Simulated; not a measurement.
# Re2Br12K4, PBE: a self-consistent calculation at fixed positions

Program: an electronic-structure code (development build), plane waves with its own PAW datasets. The cell is disordered. It was generated, and needn't be a real material.

## Input

Lengths are in Å, energies in eV and positions fractional. Keys for the starting density, mixing and convergence are left out.

```yaml
crystal:
  lattice:
    - [7.575969, -0.052307, 0.870735]
    - [0.008451, 8.433741, -6.716449]
    - [-0.751437, 2.643099, 8.018414]
  atoms:
    - { symbol: Re, position: [0.2026, 0.504104, 0.040508] }
    - { symbol: Re, position: [0.565612, 0.330677, 0.984158] }
    - { symbol: Br, position: [0.32999, 0.872479, 0.379912] }
    - { symbol: Br, position: [0.754909, 0.614246, 0.651271] }
    - { symbol: Br, position: [0.367781, 0.404724, 0.33464] }
    - { symbol: Br, position: [0.35638, 0.540171, 0.704554] }
    - { symbol: Br, position: [0.009304, 0.922286, 0.230816] }
    - { symbol: Br, position: [0.944805, 0.832844, 0.544637] }
    - { symbol: Br, position: [0.978477, 0.283053, 0.353307] }
    - { symbol: Br, position: [0.056157, 0.707783, 0.892658] }
    - { symbol: Br, position: [0.948557, 0.248333, 0.998176] }
    - { symbol: Br, position: [0.05624, 0.564536, 0.409299] }
    - { symbol: Br, position: [0.262213, 0.119673, 0.16267] }
    - { symbol: Br, position: [0.9108, 0.959165, 0.913282] }
    - { symbol: K, position: [0.705206, 0.093324, 0.532083] }
    - { symbol: K, position: [0.424819, 0.887561, 0.793482] }
    - { symbol: K, position: [0.638769, 0.698415, 0.083384] }
    - { symbol: K, position: [0.218913, 0.203763, 0.648829] }
kpoints:
  mp_grid: { grid: [3, 2, 3], shift: [0.0, 0.0, 0.0] }
magnetization:
  spin_polarized: false
scf:
  occupations: { method: fermi_dirac }
  lower_state_search: "off"
hamiltonian:
  pseudopotentials: { kind: paw }
  xc: pbe
basis:
  ecutwfc: 420
```

## Result

- Free energy: -61278.0606 eV per cell, -3404.3367 eV per atom (its zero depends on the PAW datasets)
- Energy extrapolated to zero smearing: -61277.6112 eV per cell
- Valence electrons: 150
- k-points at the start of the run: 10
- Spin: not polarised

Electrons near each atom are the smooth valence density's integral over a sphere (radii in Å: Re 1.40, Br 1.40, K 1.40). The spheres may overlap, only waves up to 11 Å⁻¹ are summed, and the values aren't ionic charges.

| Atom | Electrons |
|---|---|
| Re 1 | 12.85 |
| Re 2 | 12.91 |
| Br 3 | 6.02 |
| Br 4 | 5.93 |
| Br 5 | 5.87 |
| Br 6 | 5.92 |
| Br 7 | 5.91 |
| Br 8 | 5.91 |
| Br 9 | 5.98 |
| Br 10 | 5.92 |
| Br 11 | 5.89 |
| Br 12 | 5.85 |
| Br 13 | 5.93 |
| Br 14 | 5.93 |
| K 15 | 7.79 |
| K 16 | 7.78 |
| K 17 | 7.79 |
| K 18 | 7.79 |

Long-wave Fourier components of the smooth valence density, as the integral over the cell of the density times exp(-iG·r), in electrons:

| h k l | d, Å | Re | Im |
|---|---|---|---|
| 0 1 0 | 10.090 | -8.93 | -2.43 |
| 0 0 1 | 7.954 | 15.4 | 0.08 |
| 0 1 -1 | 7.663 | -6.76 | -7.07 |
| 1 0 0 | 7.604 | 8.06 | -16.4 |
| 1 -1 0 | 6.301 | 10.3 | 4.93 |
| 1 1 0 | 5.867 | 2.40 | 16.0 |
| 1 -1 1 | 5.531 | 7.92 | -1.38 |
| 1 0 -1 | 5.521 | -0.24 | 5.72 |
| 1 0 1 | 5.472 | -13.1 | -10.6 |
| 0 1 1 | 5.405 | -20.2 | -1.53 |
| 1 1 -1 | 5.273 | 11.7 | 6.47 |
| 0 2 -1 | 5.137 | -10.2 | 12.0 |
| 0 2 0 | 5.045 | -0.74 | 6.10 |
| 1 -1 -1 | 4.504 | 2.61 | 1.30 |

This state isn't known to be the ground state.
